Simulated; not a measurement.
# Ni4As4Se4, r2SCAN: a self-consistent calculation at fixed positions

Program: an electronic-structure code (development build), plane waves with its own PAW datasets. The cell matches entry 9012260 of the Crystallography Open Database, at 1.013 times its volume per atom.

## Input

Lengths are in Å, energies in eV and positions fractional. Keys for the starting density, mixing and convergence are left out.

```yaml
crystal:
  lattice:
    - [5.872823, 0.0, 0.0]
    - [0.0, 5.872823, 0.0]
    - [0.0, 0.0, 5.872823]
  atoms:
    - { symbol: Ni, position: [0.0001, 0.0001, 0.0001] }
    - { symbol: Ni, position: [0.4999, 0.9999, 0.5001] }
    - { symbol: Ni, position: [0.5001, 0.4999, 0.9999] }
    - { symbol: Ni, position: [0.9999, 0.5001, 0.4999] }
    - { symbol: As, position: [0.6208, 0.6208, 0.6208] }
    - { symbol: As, position: [0.8792, 0.3792, 0.1208] }
    - { symbol: As, position: [0.1208, 0.8792, 0.3792] }
    - { symbol: As, position: [0.3792, 0.1208, 0.8792] }
    - { symbol: Se, position: [0.3789, 0.3789, 0.3789] }
    - { symbol: Se, position: [0.1211, 0.6211, 0.8789] }
    - { symbol: Se, position: [0.8789, 0.1211, 0.6211] }
    - { symbol: Se, position: [0.6211, 0.8789, 0.1211] }
kpoints:
  mp_grid: { grid: [3, 3, 3], shift: [0.5, 0.5, 0.5] }
magnetization:
  spin_polarized: false
scf:
  occupations: { method: fermi_dirac, width: 0.0166 }
  lower_state_search: "off"
hamiltonian:
  pseudopotentials: { kind: paw }
  xc: r2scan
basis:
  ecutwfc: 500
```

## Result

- Free energy: -64755.6456 eV per cell, -5396.3038 eV per atom (its zero depends on the PAW datasets)
- Energy extrapolated to zero smearing: -64755.6414 eV per cell
- Valence electrons: 196
- k-points at the start of the run: 4
- Spin: not polarised

Electrons near each atom are the smooth valence density's integral over a sphere (radii in Å: Ni 1.38, As 1.40, Se 1.40). The spheres may overlap, only waves up to 11 Å⁻¹ are summed, and the values aren't ionic charges.

| Atom | Electrons |
|---|---|
| Ni 1 | 17.84 |
| Ni 2 | 17.84 |
| Ni 3 | 17.84 |
| Ni 4 | 17.84 |
| As 5 | 14.04 |
| As 6 | 14.04 |
| As 7 | 14.04 |
| As 8 | 14.04 |
| Se 9 | 15.13 |
| Se 10 | 15.13 |
| Se 11 | 15.13 |
| Se 12 | 15.13 |

Long-wave Fourier components of the smooth valence density, as the integral over the cell of the density times exp(-iG·r), in electrons:

| h k l | d, Å | Re | Im |
|---|---|---|---|
| 0 1 1 | 4.153 | 0.00 | 1.80 |
| 0 1 -1 | 4.153 | 0.00 | 1.80 |
| 1 0 1 | 4.153 | 0.00 | 1.80 |
| 1 0 -1 | 4.153 | 0.00 | -1.80 |
| 1 1 0 | 4.153 | 0.00 | 1.80 |
| 1 -1 0 | 4.153 | 0.00 | 1.80 |
| 1 1 1 | 3.391 | 23.4 | 1.27 |
| 1 1 -1 | 3.391 | 23.4 | -1.27 |
| 1 -1 1 | 3.391 | 23.4 | -1.27 |
| 1 -1 -1 | 3.391 | 23.4 | 1.27 |
| 0 0 2 | 2.936 | 58.1 | 0.00 |
| 0 2 0 | 2.936 | 58.1 | 0.00 |
| 2 0 0 | 2.936 | 58.1 | 0.00 |
| 0 1 2 | 2.626 | 0.00 | -2.44 |

This state isn't known to be the ground state. Spin polarisation was switched off, and a magnetic state may lie much lower.
